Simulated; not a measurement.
# TaF3, PBEsol +U with spin-orbit coupling: a self-consistent calculation at fixed positions

Program: an electronic-structure code (development build), plane waves with its own PAW datasets. The cell is strained, with displaced atoms. It was generated, and needn't be a real material.

## Input

Lengths are in Å, energies in eV and positions fractional. Keys for the starting density, mixing and convergence are left out.

```yaml
crystal:
  lattice:
    - [3.901761, -0.074199, 0.145134]
    - [-0.074199, 3.981151, 0.114197]
    - [0.145134, 0.114197, 3.901892]
  atoms:
    - { symbol: Ta, position: [0.00085, 0.002007, 0.003435] }
    - { symbol: F, position: [0.506511, 0.01184, 0.98898] }
    - { symbol: F, position: [0.998351, 0.499079, 0.010615] }
    - { symbol: F, position: [0.00158, 0.005642, 0.495251] }
kpoints:
  mp_grid: { grid: [5, 5, 5], shift: [0.0, 0.5, 0.0] }
magnetization:
  noncollinear: true
  spin_orbit: true
scf:
  occupations: { method: fermi_dirac, width: 0.0393 }
hamiltonian:
  pseudopotentials: { kind: paw_fr }
  xc: pbesol
  hubbard:
    projectors: all-electron-ortho-atomic
    sites: [{ species: Ta, l: d, u: 7.72, j: 0.71 }]
basis:
  ecutwfc: 420
```

## Result

- Free energy: -12225.3875 eV per cell, -3056.3469 eV per atom (its zero depends on the PAW datasets)
- Energy extrapolated to zero smearing: -12225.3875 eV per cell
- Valence electrons: 34
- k-points at the start of the run: 63
- Spin: spinor wavefunctions, with every site's spin moment under 0.01 μB

Electrons near each atom are the smooth valence density's integral over a sphere (radii in Å: Ta 1.40, F 0.96). The spheres may overlap, only waves up to 11 Å⁻¹ are summed, and the values aren't ionic charges.

| Atom | Electrons |
|---|---|
| Ta 1 | 12.03 |
| F 2 | 6.88 |
| F 3 | 6.84 |
| F 4 | 6.88 |

Eigenvalues of the Hubbard occupation matrices (spin and orbital together):

- Ta 1 5d: 0.10 0.10 0.11 0.11 0.20 0.20 0.21 0.21 0.99 0.99

Long-wave Fourier components of the smooth valence density, as its integral over the cell times exp(-iG·r), in electrons:

| h k l | d, Å | Re | Im |
|---|---|---|---|
| 0 1 0 | 3.974 | 14.5 | -0.82 |
| 1 0 0 | 3.891 | 14.4 | 0.21 |
| 0 0 1 | 3.889 | 14.3 | -0.34 |
| 0 1 1 | 2.867 | 0.93 | 0.11 |
| 1 0 1 | 2.861 | 0.93 | -0.73 |
| 1 -1 0 | 2.839 | 0.88 | -0.02 |
| 1 1 0 | 2.725 | 0.65 | 0.18 |
| 0 1 -1 | 2.699 | 0.55 | -0.72 |
| 1 0 -1 | 2.652 | 0.51 | 1.26 |
| 1 1 1 | 2.338 | -9.14 | 0.33 |
| 1 -1 1 | 2.307 | -9.07 | -0.51 |
| 1 -1 -1 | 2.279 | -9.06 | 0.00 |
| 1 1 -1 | 2.139 | -8.75 | 0.78 |
| 0 2 0 | 1.987 | 15.4 | -0.91 |

A later search on this cell and these settings reached a lower state, so the state above isn't the ground state.
